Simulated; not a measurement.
# Cu4Dy4, PBE: a self-consistent calculation at fixed positions

Program: an electronic-structure code (development build), plane waves with its own PAW datasets. The cell is disordered. It was generated, and needn't be a real material.

## Input

Lengths are in Å, energies in eV and positions fractional. Keys for the starting density, mixing and convergence are left out.

```yaml
crystal:
  lattice:
    - [5.42364, -0.093079, 0.644414]
    - [-0.793732, 5.428386, -1.071111]
    - [0.374737, 0.426904, 6.355757]
  atoms:
    - { symbol: Cu, position: [0.357265, 0.017818, 0.263712] }
    - { symbol: Cu, position: [0.966596, 0.726513, 0.349493] }
    - { symbol: Cu, position: [0.231369, 0.128314, 0.78643] }
    - { symbol: Cu, position: [0.116108, 0.692987, 0.690389] }
    - { symbol: Dy, position: [0.902075, 0.157285, 0.193313] }
    - { symbol: Dy, position: [0.34858, 0.57069, 0.022988] }
    - { symbol: Dy, position: [0.714087, 0.962747, 0.744299] }
    - { symbol: Dy, position: [0.505748, 0.455182, 0.491698] }
kpoints:
  mp_grid: { grid: [4, 4, 3], shift: [0.5, 0.0, 0.0] }
magnetization:
  spin_polarized: false
scf:
  occupations: { method: fermi_dirac }
  lower_state_search: "off"
hamiltonian:
  pseudopotentials: { kind: paw }
  xc: pbe
basis:
  ecutwfc: 420
```

## Result

- Free energy: -68906.4275 eV per cell, -8613.3034 eV per atom (its zero depends on the PAW datasets)
- Energy extrapolated to zero smearing: -68904.9153 eV per cell
- Valence electrons: 156
- k-points at the start of the run: 24
- Spin: not polarised

Electrons near each atom are the smooth valence density's integral over a sphere (radii in Å: Cu 1.40, Dy 1.40). The spheres may overlap, only waves up to 11 Å⁻¹ are summed, and the values aren't ionic charges.

| Atom | Electrons |
|---|---|
| Cu 1 | 18.46 |
| Cu 2 | 18.57 |
| Cu 3 | 18.52 |
| Cu 4 | 18.44 |
| Dy 5 | 17.94 |
| Dy 6 | 17.99 |
| Dy 7 | 17.93 |
| Dy 8 | 18.02 |

Long-wave Fourier components of the smooth valence density, as its integral over the cell times exp(-iG·r), in electrons:

| h k l | d, Å | Re | Im |
|---|---|---|---|
| 0 0 1 | 6.247 | -9.04 | -0.61 |
| 0 1 0 | 5.467 | 14.9 | 11.4 |
| 1 0 0 | 5.309 | 4.52 | -25.7 |
| 1 0 1 | 4.394 | 6.28 | -14.0 |
| 0 1 -1 | 4.349 | 14.6 | -12.8 |
| 1 -1 0 | 4.157 | 7.65 | -6.99 |
| 0 1 1 | 3.914 | 2.00 | -10.5 |
| 1 -1 1 | 3.836 | -12.6 | 40.9 |
| 1 0 -1 | 3.769 | -9.42 | -8.18 |
| 1 1 0 | 3.535 | 11.8 | 23.8 |
| 1 -1 -1 | 3.178 | 6.00 | 25.3 |
| 0 0 2 | 3.124 | -40.9 | 1.30 |
| 1 1 1 | 3.123 | -13.0 | -22.7 |
| 1 1 -1 | 3.033 | 18.4 | -4.99 |

This state isn't known to be the ground state.
